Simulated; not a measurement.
# Sn2As2Pb2, PBEsol: a self-consistent calculation at fixed positions

Program: an electronic-structure code (development build), plane waves with its own PAW datasets. The cell is a known structure type with other elements put in, then strained and with its atoms displaced. It was generated, and needn't be a real material.

## Input

Lengths are in Å, energies in eV and positions fractional. Keys for the starting density, mixing and convergence are left out.

```yaml
crystal:
  lattice:
    - [2.062571, 3.744978, 0.02374]
    - [-2.181039, 3.813376, -0.002915]
    - [0.078111, 0.035234, 12.525948]
  atoms:
    - { symbol: Sn, position: [0.021353, 0.988901, 0.355685] }
    - { symbol: Sn, position: [0.011055, 0.970355, 0.847335] }
    - { symbol: As, position: [0.302522, 0.345317, 0.475641] }
    - { symbol: As, position: [0.681056, 0.63848, 0.972725] }
    - { symbol: Pb, position: [0.641333, 0.684578, 0.64769] }
    - { symbol: Pb, position: [0.376655, 0.307529, 0.142797] }
kpoints:
  mp_grid: { grid: [5, 5, 2], shift: [0.0, 0.0, 0.5] }
magnetization:
  spin_polarized: false
scf:
  occupations: { method: fermi_dirac, width: 0.0147 }
  lower_state_search: "off"
hamiltonian:
  pseudopotentials: { kind: paw }
  xc: pbesol
basis:
  ecutwfc: 420
```

## Result

- Free energy: -45034.5041 eV per cell, -7505.7507 eV per atom (its zero depends on the PAW datasets)
- Energy extrapolated to zero smearing: -45034.5026 eV per cell
- Valence electrons: 86
- k-points at the start of the run: 25
- Spin: not polarised

Electrons near each atom are the smooth valence density's integral over a sphere (radii in Å: Sn 1.40, As 1.40, Pb 1.40). The spheres may overlap, only waves up to 11 Å⁻¹ are summed, and the values aren't ionic charges.

| Atom | Electrons |
|---|---|
| Sn 1 | 12.05 |
| Sn 2 | 12.04 |
| As 3 | 13.82 |
| As 4 | 13.80 |
| Pb 5 | 11.83 |
| Pb 6 | 11.82 |

Long-wave Fourier components of the smooth valence density, as its integral over the cell times exp(-iG·r), in electrons:

| h k l | d, Å | Re | Im |
|---|---|---|---|
| 0 0 1 | 12.525 | -0.28 | 0.94 |
| 0 0 2 | 6.263 | 12.7 | 8.79 |
| 0 0 3 | 4.175 | -0.50 | -1.76 |
| 1 1 0 | 3.778 | -0.36 | -0.46 |
| 0 1 0 | 3.750 | -1.62 | 1.57 |
| 1 0 0 | 3.650 | -1.55 | -1.66 |
| 1 1 1 | 3.623 | 16.1 | -8.20 |
| 1 1 -1 | 3.611 | -12.5 | -8.18 |
| 0 1 -1 | 3.601 | 15.4 | 8.69 |
| 0 1 1 | 3.584 | -17.7 | 7.73 |
| 1 0 1 | 3.517 | -15.7 | 13.3 |
| 1 0 -1 | 3.491 | 11.7 | 12.3 |
| 1 1 2 | 3.243 | -12.9 | 18.9 |
| 0 1 -2 | 3.229 | -13.1 | -19.8 |

This state isn't known to be the ground state.
